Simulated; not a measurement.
# SrGe2Cd2, a composed functional: a self-consistent calculation at fixed positions

Program: an electronic-structure code (development build), plane waves with its own PAW datasets. The cell matches entry 7222881 of the Crystallography Open Database, at 1.014 times its volume per atom.

## Input

Lengths are in Å, energies in eV and positions fractional. Keys for the starting density, mixing and convergence are left out.

```yaml
crystal:
  lattice:
    - [0.0, 4.581987, 0.0]
    - [4.581987, 0.0, 0.0]
    - [2.290994, 2.290994, -5.843038]
  atoms:
    - { symbol: Sr, position: [0.0, 0.0, 0.0] }
    - { symbol: Ge, position: [0.391, 0.391, 0.218] }
    - { symbol: Ge, position: [0.609, 0.609, 0.782] }
    - { symbol: Cd, position: [0.75, 0.25, 0.5] }
    - { symbol: Cd, position: [0.25, 0.75, 0.5] }
kpoints:
  mp_grid: { grid: [4, 4, 3], shift: [0.0, 0.0, 0.5] }
magnetization:
  spin_polarized: false
scf:
  occupations: { method: fermi_dirac }
  lower_state_search: "off"
hamiltonian:
  pseudopotentials: { kind: paw }
  xc:
    exchange: { pbe: { weight: 1.0, kappa: 0.975, mu: 0.1526 } }
    correlation: pbe
basis:
  ecutwfc: 420
```

## Result

- Free energy: -28435.3805 eV per cell, -5687.0761 eV per atom (its zero depends on the PAW datasets)
- Energy extrapolated to zero smearing: -28435.3459 eV per cell
- Valence electrons: 78
- k-points at the start of the run: 17
- Spin: not polarised

Electrons near each atom are the smooth valence density's integral over a sphere (radii in Å: Sr 1.40, Ge 1.40, Cd 1.40). The spheres may overlap, only waves up to 11 Å⁻¹ are summed, and the values aren't ionic charges.

| Atom | Electrons |
|---|---|
| Sr 1 | 7.96 |
| Ge 2 | 12.86 |
| Ge 3 | 12.86 |
| Cd 4 | 18.73 |
| Cd 5 | 18.73 |

Long-wave Fourier components of the smooth valence density, as its integral over the cell times exp(-iG·r), in electrons:

| h k l | d, Å | Re | Im |
|---|---|---|---|
| 0 0 1 | 5.843 | -22.8 | 0.00 |
| 0 1 0 | 4.266 | -11.3 | 0.00 |
| 0 1 1 | 4.266 | -11.3 | 0.00 |
| 1 0 0 | 4.266 | -11.3 | 0.00 |
| 1 0 1 | 4.266 | -11.3 | 0.00 |
| 1 1 1 | 3.240 | -3.16 | 0.00 |
| 1 -1 0 | 3.240 | -3.15 | 0.00 |
| 0 1 2 | 2.968 | 13.5 | 0.00 |
| 0 1 -1 | 2.968 | 13.5 | 0.00 |
| 1 0 2 | 2.968 | 13.5 | 0.00 |
| 1 0 -1 | 2.968 | 13.5 | 0.00 |
| 0 0 2 | 2.921 | 13.2 | 0.00 |
| 1 1 0 | 2.833 | 33.8 | 0.00 |
| 1 1 2 | 2.833 | 33.8 | 0.00 |

This state isn't known to be the ground state.
